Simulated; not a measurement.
# Sn2Sb2Cd2Br4, a composed functional: a self-consistent calculation at fixed positions

Program: an electronic-structure code (development build), plane waves with its own PAW datasets. The cell is a stack of two films. It was generated, and needn't be a real material.

## Input

Lengths are in Å, energies in eV and positions fractional. Keys for the starting density, mixing and convergence are left out.

```yaml
crystal:
  lattice:
    - [3.945765, 0.098444, 0.055593]
    - [0.161825, 6.82278, -0.190189]
    - [0.160862, -0.334781, 11.870079]
  atoms:
    - { symbol: Sn, position: [0.241399, 0.175559, 0.087803] }
    - { symbol: Sn, position: [0.742724, 0.687313, 0.262661] }
    - { symbol: Sb, position: [0.223117, 0.698795, 0.084786] }
    - { symbol: Sb, position: [0.712447, 0.19138, 0.271077] }
    - { symbol: Cd, position: [0.634341, 0.35531, 0.598616] }
    - { symbol: Cd, position: [0.141419, 0.852724, 0.891859] }
    - { symbol: Br, position: [0.621573, 0.71969, 0.756489] }
    - { symbol: Br, position: [0.600811, 0.994296, 0.448261] }
    - { symbol: Br, position: [0.127644, 0.20213, 0.741514] }
    - { symbol: Br, position: [0.147782, 0.494715, 0.46934] }
kpoints:
  mp_grid: { grid: [5, 3, 2], shift: [0.5, 0.5, 0.0] }
magnetization:
  spin_polarized: false
scf:
  occupations: { method: fermi_dirac }
  lower_state_search: "off"
hamiltonian:
  pseudopotentials: { kind: paw }
  xc: { exchange: { pbe: 0.54, rpw86: 0.46 }, correlation: pbesol }
basis:
  ecutwfc: 420
```

## Result

- Free energy: -52943.5010 eV per cell, -5294.3501 eV per atom (its zero depends on the PAW datasets)
- Energy extrapolated to zero smearing: -52943.4329 eV per cell
- Valence electrons: 126
- k-points at the start of the run: 16
- Spin: not polarised

Electrons near each atom are the smooth valence density's integral over a sphere (radii in Å: Sn 1.40, Sb 1.40, Cd 1.40, Br 1.40). The spheres may overlap, only waves up to 11 Å⁻¹ are summed, and the values aren't ionic charges.

| Atom | Electrons |
|---|---|
| Sn 1 | 12.13 |
| Sn 2 | 12.14 |
| Sb 3 | 13.17 |
| Sb 4 | 13.05 |
| Cd 5 | 18.56 |
| Cd 6 | 18.74 |
| Br 7 | 6.09 |
| Br 8 | 6.07 |
| Br 9 | 6.03 |
| Br 10 | 6.08 |

Long-wave Fourier components of the smooth valence density, as its integral over the cell times exp(-iG·r), in electrons:

| h k l | d, Å | Re | Im |
|---|---|---|---|
| 0 0 1 | 11.852 | 7.30 | -8.62 |
| 0 1 0 | 6.808 | 1.78 | 0.98 |
| 0 1 -1 | 6.055 | 19.2 | 25.6 |
| 0 0 2 | 5.926 | -4.48 | -10.7 |
| 0 1 1 | 5.763 | 16.7 | 24.4 |
| 0 1 -2 | 4.602 | 21.7 | -19.1 |
| 0 1 2 | 4.349 | -25.0 | 19.1 |
| 0 0 3 | 3.951 | -3.07 | 13.6 |
| 1 0 0 | 3.941 | -2.03 | -1.76 |
| 1 0 1 | 3.773 | 28.8 | -34.1 |
| 1 0 -1 | 3.707 | 7.95 | -38.4 |
| 0 1 -3 | 3.505 | -7.37 | -7.41 |
| 1 1 0 | 3.487 | 21.1 | 1.92 |
| 0 2 0 | 3.404 | -33.5 | -0.79 |

This state isn't known to be the ground state.
